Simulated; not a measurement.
# Tl6K2Mn, a composed functional +U: a self-consistent calculation at fixed positions

Program: an electronic-structure code (development build), plane waves with its own PAW datasets. The cell is a known structure type with other elements put in, then strained and with its atoms displaced. It was generated, and needn't be a real material.

## Input

Lengths are in Å, energies in eV and positions fractional. Keys for the starting density, mixing and convergence are left out.

```yaml
crystal:
  lattice:
    - [-0.136005, 5.081942, 5.108378]
    - [4.794349, 0.013643, 4.958729]
    - [4.847567, 4.985512, -0.039575]
  atoms:
    - { symbol: Tl, position: [0.772311, 0.241325, 0.23932] }
    - { symbol: Tl, position: [0.2353, 0.772559, 0.229988] }
    - { symbol: Tl, position: [0.237424, 0.752636, 0.768561] }
    - { symbol: Tl, position: [0.77583, 0.226203, 0.756719] }
    - { symbol: Tl, position: [0.224908, 0.238952, 0.781316] }
    - { symbol: Tl, position: [0.782546, 0.762323, 0.229682] }
    - { symbol: K, position: [0.241698, 0.255882, 0.272943] }
    - { symbol: K, position: [0.750845, 0.741755, 0.762144] }
    - { symbol: Mn, position: [0.005428, 0.990401, 0.000224] }
kpoints:
  mp_grid: { grid: [3, 3, 3], shift: [0.0, 0.0, 0.5] }
magnetization:
  spin_polarized: false
scf:
  occupations: { method: methfessel_paxton, width: 0.0289 }
  lower_state_search: "off"
hamiltonian:
  pseudopotentials: { kind: paw }
  xc:
    exchange: { pbe: { weight: 1.0, kappa: 0.589, mu: 0.2305 } }
    correlation: lyp
  hubbard:
    projectors: all-electron-ortho-atomic
    sites: [{ species: Mn, l: d, u_eff: 2.07 }]
basis:
  ecutwfc: 420
```

## Result

- Free energy: -75586.4299 eV per cell, -8398.4922 eV per atom (its zero depends on the PAW datasets)
- Energy extrapolated to zero smearing: -75586.4302 eV per cell
- Valence electrons: 111
- k-points at the start of the run: 14
- Spin: not polarised

Electrons near each atom are the smooth valence density's integral over a sphere (radii in Å: Tl 1.40, K 1.40, Mn 1.40). The spheres may overlap, only waves up to 11 Å⁻¹ are summed, and the values aren't ionic charges.

| Atom | Electrons |
|---|---|
| Tl 1 | 11.41 |
| Tl 2 | 11.47 |
| Tl 3 | 11.46 |
| Tl 4 | 11.42 |
| Tl 5 | 11.44 |
| Tl 6 | 11.49 |
| K 7 | 7.89 |
| K 8 | 7.89 |
| Mn 9 | 15.79 |

Eigenvalues of the Hubbard occupation matrices (for one spin):

- Mn 9 3d: 0.51 0.54 0.67 0.72 0.78

Long-wave Fourier components of the smooth valence density, as its integral over the cell times exp(-iG·r), in electrons:

| h k l | d, Å | Re | Im |
|---|---|---|---|
| 1 0 0 | 5.907 | 22.9 | -0.71 |
| 0 0 1 | 5.758 | 20.1 | -0.06 |
| 1 1 1 | 5.694 | 17.8 | 0.17 |
| 0 1 0 | 5.676 | 18.1 | 0.83 |
| 1 1 0 | 5.050 | 20.3 | -0.42 |
| 1 0 1 | 5.026 | 20.0 | -1.68 |
| 0 1 1 | 4.886 | 19.5 | 2.45 |
| 2 1 1 | 3.601 | 7.75 | -0.11 |
| 1 0 -1 | 3.580 | 7.99 | -0.18 |
| 1 -1 0 | 3.532 | 7.56 | 0.18 |
| 0 1 -1 | 3.525 | 7.62 | 2.87 |
| 1 1 2 | 3.475 | 6.91 | -3.25 |
| 1 2 1 | 3.447 | 7.02 | 1.71 |
| 2 1 0 | 3.090 | 8.78 | 0.01 |

This state isn't known to be the ground state.
